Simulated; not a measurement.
# PCaS4Zn, r2SCAN: a self-consistent calculation at fixed positions

Program: an electronic-structure code (development build), plane waves with its own PAW datasets. The cell is a known structure type with other elements put in, at an estimated volume. It was generated, and needn't be a real material.

## Input

Lengths are in Å, energies in eV and positions fractional. Keys for the starting density, mixing and convergence are left out.

```yaml
crystal:
  lattice:
    - [0.0, 5.925101, 0.0]
    - [5.925101, 0.0, 0.0]
    - [2.962551, 2.962551, -4.602331]
  atoms:
    - { symbol: P, position: [0.75, 0.25, 0.5] }
    - { symbol: Ca, position: [0.5, 0.5, 0.0] }
    - { symbol: S, position: [0.412, 0.9223, 0.7304] }
    - { symbol: S, position: [0.0777, 0.1424, 0.2696] }
    - { symbol: S, position: [0.8576, 0.3473, 0.7304] }
    - { symbol: S, position: [0.6527, 0.588, 0.2696] }
    - { symbol: Zn, position: [0.0, 0.0, 0.0] }
kpoints:
  mp_grid: { grid: [4, 4, 4], shift: [0.0, 0.0, 0.5] }
magnetization:
  spin_polarized: false
scf:
  occupations: { method: fermi_dirac, width: 0.0228 }
  lower_state_search: "off"
hamiltonian:
  pseudopotentials: { kind: paw }
  xc: r2scan
basis:
  ecutwfc: 500
```

## Result

- Free energy: -9534.4779 eV per cell, -1362.0683 eV per atom (its zero depends on the PAW datasets)
- Energy extrapolated to zero smearing: -9534.4729 eV per cell
- Valence electrons: 51
- k-points at the start of the run: 12
- Spin: not polarised

Electrons near each atom are the smooth valence density's integral over a sphere (radii in Å: P 1.39, Ca 1.40, S 1.32, Zn 1.40). The spheres may overlap, only waves up to 11 Å⁻¹ are summed, and the values aren't ionic charges.

| Atom | Electrons |
|---|---|
| P 1 | 5.25 |
| Ca 2 | 8.78 |
| S 3 | 5.51 |
| S 4 | 5.51 |
| S 5 | 5.51 |
| S 6 | 5.51 |
| Zn 7 | 11.20 |

Long-wave Fourier components of the smooth valence density, as its integral over the cell times exp(-iG·r), in electrons:

| h k l | d, Å | Re | Im |
|---|---|---|---|
| 0 1 1 | 4.982 | 2.90 | 5.92 |
| 1 0 1 | 4.982 | 2.90 | -5.92 |
| 0 1 0 | 4.982 | 2.90 | -5.92 |
| 1 0 0 | 4.982 | 2.90 | 5.92 |
| 0 0 1 | 4.602 | 12.3 | 0.00 |
| 1 -1 0 | 4.190 | 13.3 | 0.00 |
| 1 1 1 | 4.190 | 13.3 | 0.00 |
| 1 1 0 | 3.098 | 16.1 | -10.7 |
| 1 1 2 | 3.098 | 16.1 | 10.7 |
| 1 -1 1 | 3.098 | 16.1 | -10.7 |
| 1 -1 -1 | 3.098 | 16.1 | 10.7 |
| 0 2 1 | 2.963 | 6.07 | 0.00 |
| 2 0 1 | 2.963 | 6.07 | 0.00 |
| 0 1 2 | 2.725 | 2.48 | -0.13 |

This state isn't known to be the ground state.
